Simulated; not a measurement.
# Bi4Cd2Sb4, r2SCAN: a self-consistent calculation at fixed positions

Program: an electronic-structure code (development build), plane waves with its own PAW datasets. The cell is a known structure type with other elements put in, at an estimated volume. It was generated, and needn't be a real material.

## Input

Lengths are in Å, energies in eV and positions fractional. Keys for the starting density, mixing and convergence are left out.

```yaml
crystal:
  lattice:
    - [4.829826, 0.0, 0.0]
    - [2.414913, -9.10769, 0.0]
    - [0.0, 0.0, -7.506602]
  atoms:
    - { symbol: Bi, position: [0.30247, 0.39506, 0.47018] }
    - { symbol: Bi, position: [0.69753, 0.60494, 0.97018] }
    - { symbol: Bi, position: [0.47879, 0.04242, 0.77876] }
    - { symbol: Bi, position: [0.52121, 0.95758, 0.27876] }
    - { symbol: Cd, position: [0.09896, 0.80208, 0.60448] }
    - { symbol: Cd, position: [0.90104, 0.19792, 0.10448] }
    - { symbol: Sb, position: [0.06721, 0.86558, 0.0] }
    - { symbol: Sb, position: [0.93279, 0.13442, 0.5] }
    - { symbol: Sb, position: [0.32152, 0.35696, 0.98907] }
    - { symbol: Sb, position: [0.67848, 0.64304, 0.48907] }
kpoints:
  mp_grid: { grid: [4, 2, 3], shift: [0.0, 0.5, 0.5] }
magnetization:
  spin_polarized: false
scf:
  occupations: { method: fermi_dirac }
  lower_state_search: "off"
hamiltonian:
  pseudopotentials: { kind: paw }
  xc: r2scan
basis:
  ecutwfc: 500
```

## Result

- Free energy: -92174.8299 eV per cell, -9217.4830 eV per atom (its zero depends on the PAW datasets)
- Energy extrapolated to zero smearing: -92174.7293 eV per cell
- Valence electrons: 160
- k-points at the start of the run: 8
- Spin: not polarised

Electrons near each atom are the smooth valence density's integral over a sphere (radii in Å: Bi 1.40, Cd 1.40, Sb 1.40). The spheres may overlap, only waves up to 11 Å⁻¹ are summed, and the values aren't ionic charges.

| Atom | Electrons |
|---|---|
| Bi 1 | 12.65 |
| Bi 2 | 12.65 |
| Bi 3 | 12.70 |
| Bi 4 | 12.70 |
| Cd 5 | 18.66 |
| Cd 6 | 18.66 |
| Sb 7 | 13.00 |
| Sb 8 | 13.00 |
| Sb 9 | 12.97 |
| Sb 10 | 12.97 |

Long-wave Fourier components of the smooth valence density, as its integral over the cell times exp(-iG·r), in electrons:

| h k l | d, Å | Re | Im |
|---|---|---|---|
| 0 1 0 | 9.108 | 18.1 | 0.00 |
| 0 1 1 | 5.793 | -15.5 | -13.7 |
| 0 1 -1 | 5.793 | 15.5 | -13.7 |
| 1 0 0 | 4.668 | 9.03 | 0.00 |
| 1 1 0 | 4.668 | 9.03 | 0.00 |
| 0 2 0 | 4.554 | -9.78 | 0.00 |
| 1 0 1 | 3.964 | 11.5 | 4.43 |
| 1 0 -1 | 3.964 | -11.5 | 4.43 |
| 1 1 1 | 3.964 | -11.5 | -4.42 |
| 1 1 -1 | 3.964 | 11.5 | -4.42 |
| 0 2 1 | 3.893 | 0.52 | 6.24 |
| 0 2 -1 | 3.893 | -0.52 | 6.24 |
| 1 2 0 | 3.780 | 16.2 | 0.00 |
| 1 -1 0 | 3.780 | 16.2 | 0.00 |

This state isn't known to be the ground state.
